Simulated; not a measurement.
# GaTbPd2, a composed functional +U: a self-consistent calculation at fixed positions

Program: an electronic-structure code (development build), plane waves with its own PAW datasets. The cell is a known structure type with other elements put in, then strained and with its atoms displaced. It was generated, and needn't be a real material.

## Input

Lengths are in Å, energies in eV and positions fractional. Keys for the starting density, mixing and convergence are left out.

```yaml
crystal:
  lattice:
    - [-0.083181, 3.426944, 3.135404]
    - [3.225568, -0.001931, 3.054154]
    - [3.276579, 3.396705, -0.052942]
  atoms:
    - { symbol: Ga, position: [0.529297, 0.525073, 0.448146] }
    - { symbol: Tb, position: [0.931207, 0.002429, 0.009125] }
    - { symbol: Pd, position: [0.261201, 0.211585, 0.302853] }
    - { symbol: Pd, position: [0.778563, 0.732356, 0.750535] }
kpoints:
  mp_grid: { grid: [5, 5, 5], shift: [0.0, 0.5, 0.5] }
magnetization:
  spin_polarized: false
scf:
  occupations: { method: fermi_dirac, width: 0.0582 }
hamiltonian:
  pseudopotentials: { kind: paw }
  xc: { exchange: { slater: 0.39, b88: 0.61 }, correlation: lyp }
  hubbard:
    projectors: all-electron-ortho-atomic
    sites:
      - { species: Pd, l: d, u_eff: 3.13 }
      - { species: Tb, l: f, u_eff: 4.94 }
basis:
  ecutwfc: 420
```

## Result

- Free energy: -27402.7694 eV per cell, -6850.6923 eV per atom (its zero depends on the PAW datasets)
- Energy extrapolated to zero smearing: -27402.7498 eV per cell
- Valence electrons: 68
- k-points at the start of the run: 63
- Spin: not polarised

Electrons near each atom are the smooth valence density's integral over a sphere (radii in Å: Ga 1.40, Tb 1.40, Pd 1.40). The spheres may overlap, only waves up to 11 Å⁻¹ are summed, and the values aren't ionic charges.

| Atom | Electrons |
|---|---|
| Ga 1 | 12.09 |
| Tb 2 | 17.06 |
| Pd 3 | 17.53 |
| Pd 4 | 17.51 |

Eigenvalues of the Hubbard occupation matrices (for one spin):

- Tb 2 4f: 0.02 0.03 0.07 1.00 1.00 1.00 1.00
- Pd 3 4d: 0.92 0.94 0.94 0.94 0.95
- Pd 4 4d: 0.92 0.94 0.94 0.95 0.95

Long-wave Fourier components of the smooth valence density, as its integral over the cell times exp(-iG·r), in electrons:

| h k l | d, Å | Re | Im |
|---|---|---|---|
| 1 0 0 | 3.852 | 3.79 | 7.42 |
| 0 0 1 | 3.806 | -0.55 | -3.30 |
| 0 1 0 | 3.720 | 5.14 | 1.71 |
| 1 1 1 | 3.719 | 3.61 | 4.74 |
| 1 0 1 | 3.413 | -3.05 | 13.4 |
| 0 1 1 | 3.290 | -3.27 | 0.49 |
| 1 1 0 | 3.119 | -4.37 | 0.45 |
| 1 -1 0 | 2.380 | 34.1 | -1.72 |
| 1 1 2 | 2.358 | 33.6 | 0.04 |
| 1 0 -1 | 2.312 | 32.3 | 1.24 |
| 2 1 1 | 2.312 | 31.4 | 0.57 |
| 0 1 -1 | 2.293 | 32.1 | 2.70 |
| 1 2 1 | 2.218 | 32.6 | 2.65 |
| 2 0 1 | 2.052 | -0.80 | 5.66 |

This state isn't known to be the ground state.
